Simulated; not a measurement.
# InSe2, PBE: a self-consistent calculation at fixed positions

Program: an electronic-structure code (development build), plane waves with its own PAW datasets. The system is an isolated atom, molecule or cluster in a periodic box.

## Input

Lengths are in Å, energies in eV and positions fractional. Keys for the starting density, mixing and convergence are left out.

```yaml
crystal:
  lattice:
    - [10.476348, 0.0, 0.0]
    - [0.0, 8.370713, 0.0]
    - [0.0, 0.0, 12.157422]
  atoms:
    - { symbol: In, position: [0.506926807, 0.500039451, 0.499667223], spin: 0.3333 }
    - { symbol: Se, position: [0.618236145, 0.452831674, 0.305097735], spin: 0.3333 }
    - { symbol: Se, position: [0.381763855, 0.547168326, 0.694902265], spin: 0.3333 }
kpoints:
  mp_grid: { grid: [1, 1, 1], shift: [0.0, 0.0, 0.0] }
magnetization:
  spin_polarized: true
scf:
  occupations: { method: fermi_dirac }
hamiltonian:
  pseudopotentials: { kind: paw }
  xc: pbe
basis:
  ecutwfc: 420
```

## Result

- Free energy: -16533.7073 eV per cell, -5511.2358 eV per atom (its zero depends on the PAW datasets)
- Energy extrapolated to zero smearing: -16533.6151 eV per cell
- Valence electrons: 45
- k-points at the start of the run: 1
- Spin: collinear
- Total spin moment of the cell: about 0.9 μB

Electrons near each atom are the smooth valence density's integral over a sphere (radii in Å: In 1.40, Se 1.40). The spheres may overlap, only waves up to 11 Å⁻¹ are summed, and the values aren't ionic charges. The spin moments are the program's own, from other spheres that don't overlap.

| Atom | Electrons | Spin moment, μB |
|---|---|---|
| In 1 | 11.23 | -0.02 |
| Se 2 | 14.67 | 0.26 |
| Se 3 | 14.64 | 0.34 |

Long-wave Fourier components of the smooth valence density, as its integral over the cell times exp(-iG·r), in electrons:

| h k l | d, Å | Re | Im |
|---|---|---|---|
| 0 0 1 | 12.157 | -22.8 | -0.04 |
| 1 0 0 | 10.476 | -34.9 | 0.52 |
| 0 1 0 | 8.371 | -40.7 | 0.00 |
| 1 0 1 | 7.936 | 38.3 | -0.47 |
| 1 0 -1 | 7.936 | -0.17 | -0.53 |
| 0 1 1 | 6.894 | 12.8 | 0.04 |
| 0 1 -1 | 6.894 | 29.0 | -0.03 |
| 1 1 0 | 6.540 | 37.5 | -0.49 |
| 1 -1 0 | 6.540 | 25.9 | -0.48 |
| 0 0 2 | 6.079 | -11.4 | 0.07 |
| 1 1 1 | 5.759 | -31.0 | 0.44 |
| 1 1 -1 | 5.759 | -7.94 | 0.49 |
| 1 -1 1 | 5.759 | -38.6 | 0.44 |
| 1 -1 -1 | 5.759 | 7.53 | 0.49 |

This state isn't known to be the ground state.
